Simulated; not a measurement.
# TeCd, r2SCAN: a self-consistent calculation at fixed positions

Program: an electronic-structure code (development build), plane waves with its own PAW datasets. The cell matches entry 1540817 of the Crystallography Open Database, at 1.030 times its volume per atom.

## Input

Lengths are in Å, energies in eV and positions fractional. Keys for the starting density, mixing and convergence are left out.

```yaml
crystal:
  lattice:
    - [0.0, 3.17143087, 3.17143087]
    - [3.17143087, 0.0, 3.17143087]
    - [3.17143087, 3.17143087, 0.0]
  atoms:
    - { symbol: Te, position: [0.25, 0.25, 0.25] }
    - { symbol: Cd, position: [0.0, 0.0, 0.0] }
kpoints:
  mp_grid: { grid: [5, 5, 5], shift: [0.0, 0.0, 0.0] }
magnetization:
  spin_polarized: false
scf:
  occupations: { method: fermi_dirac }
  lower_state_search: "off"
hamiltonian:
  pseudopotentials: { kind: paw }
  xc: r2scan
basis:
  ecutwfc: 500
```

## Result

- Free energy: -15264.0275 eV per cell, -7632.0137 eV per atom (its zero depends on the PAW datasets)
- Energy extrapolated to zero smearing: -15264.0275 eV per cell
- Valence electrons: 36
- k-points at the start of the run: 10
- Spin: not polarised

Electrons near each atom are the smooth valence density's integral over a sphere (radii in Å: Te 1.40, Cd 1.40). The spheres may overlap, only waves up to 11 Å⁻¹ are summed, and the values aren't ionic charges.

| Atom | Electrons |
|---|---|
| Te 1 | 14.26 |
| Cd 2 | 18.81 |

Long-wave Fourier components of the smooth valence density, as its integral over the cell times exp(-iG·r), in electrons:

| h k l | d, Å | Re | Im |
|---|---|---|---|
| 1 1 1 | 3.662 | 15.1 | 11.0 |
| 0 0 1 | 3.662 | 15.1 | -11.0 |
| 0 1 0 | 3.662 | 15.1 | -11.0 |
| 1 0 0 | 3.662 | 15.1 | -11.0 |
| 0 1 1 | 3.171 | 4.07 | 0.00 |
| 1 0 1 | 3.171 | 4.07 | 0.00 |
| 1 1 0 | 3.171 | 4.07 | 0.00 |
| 1 1 2 | 2.243 | 17.4 | 0.00 |
| 1 2 1 | 2.243 | 17.4 | 0.00 |
| 1 -1 0 | 2.243 | 17.4 | 0.00 |
| 2 1 1 | 2.243 | 17.4 | 0.00 |
| 0 1 -1 | 2.243 | 17.4 | 0.00 |
| 1 0 -1 | 2.243 | 17.4 | 0.00 |
| 1 2 2 | 1.912 | 8.72 | -5.57 |

This state isn't known to be the ground state.
